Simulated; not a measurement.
# F4Br8, RPBE: a self-consistent calculation at fixed positions

Program: an electronic-structure code (development build), plane waves with its own PAW datasets. The cell is a known structure type with other elements put in, then strained and with its atoms displaced. It was generated, and needn't be a real material.

## Input

Lengths are in Å, energies in eV and positions fractional. Keys for the starting density, mixing and convergence are left out.

```yaml
crystal:
  lattice:
    - [8.591033, -0.011449, -0.006072]
    - [-0.009646, 7.268774, 0.011036]
    - [-0.003042, 0.006564, 4.31092]
  atoms:
    - { symbol: F, position: [0.093032, 0.250747, 0.207465] }
    - { symbol: F, position: [0.902586, 0.760797, 0.778143] }
    - { symbol: F, position: [0.611826, 0.213686, 0.752212] }
    - { symbol: F, position: [0.375141, 0.725908, 0.269998] }
    - { symbol: Br, position: [0.04874, 0.898066, 0.192152] }
    - { symbol: Br, position: [0.942474, 0.136697, 0.77993] }
    - { symbol: Br, position: [0.60537, 0.678448, 0.78951] }
    - { symbol: Br, position: [0.432769, 0.378744, 0.226418] }
    - { symbol: Br, position: [0.84969, 0.457675, 0.315859] }
    - { symbol: Br, position: [0.149934, 0.495932, 0.70236] }
    - { symbol: Br, position: [0.357822, 0.002838, 0.748133] }
    - { symbol: Br, position: [0.658692, 0.995239, 0.179767] }
kpoints:
  mp_grid: { grid: [2, 3, 4], shift: [0.0, 0.5, 0.0] }
magnetization:
  spin_polarized: false
scf:
  occupations: { method: fermi_dirac, width: 0.0107 }
  lower_state_search: "off"
hamiltonian:
  pseudopotentials: { kind: paw }
  xc: rpbe
basis:
  ecutwfc: 420
```

## Result

- Free energy: -25540.8460 eV per cell, -2128.4038 eV per atom (its zero depends on the PAW datasets)
- Energy extrapolated to zero smearing: -25540.8411 eV per cell
- Valence electrons: 84
- k-points at the start of the run: 14
- Spin: not polarised

Electrons near each atom are the smooth valence density's integral over a sphere (radii in Å: F 0.96, Br 1.40). The spheres may overlap, only waves up to 11 Å⁻¹ are summed, and the values aren't ionic charges.

| Atom | Electrons |
|---|---|
| F 1 | 6.54 |
| F 2 | 6.53 |
| F 3 | 6.51 |
| F 4 | 6.50 |
| Br 5 | 5.69 |
| Br 6 | 5.70 |
| Br 7 | 5.65 |
| Br 8 | 5.64 |
| Br 9 | 5.72 |
| Br 10 | 5.70 |
| Br 11 | 5.70 |
| Br 12 | 5.70 |

Long-wave Fourier components of the smooth valence density, as its integral over the cell times exp(-iG·r), in electrons:

| h k l | d, Å | Re | Im |
|---|---|---|---|
| 1 0 0 | 8.591 | 2.36 | 1.66 |
| 0 1 0 | 7.269 | 2.82 | -1.24 |
| 1 -1 0 | 5.556 | -0.01 | 4.34 |
| 1 1 0 | 5.542 | 0.15 | 0.55 |
| 0 0 1 | 4.311 | 4.87 | 0.88 |
| 2 0 0 | 4.295 | 10.8 | 0.02 |
| 1 0 -1 | 3.855 | 10.0 | 1.73 |
| 1 0 1 | 3.851 | -8.21 | 1.47 |
| 0 1 1 | 3.713 | 3.50 | 3.30 |
| 0 1 -1 | 3.703 | 6.54 | -3.62 |
| 2 -1 0 | 3.702 | 15.8 | 0.15 |
| 2 1 0 | 3.694 | -11.1 | -3.97 |
| 0 2 0 | 3.634 | -10.2 | -0.63 |
| 1 -1 -1 | 3.411 | -4.91 | 2.52 |

This state isn't known to be the ground state.
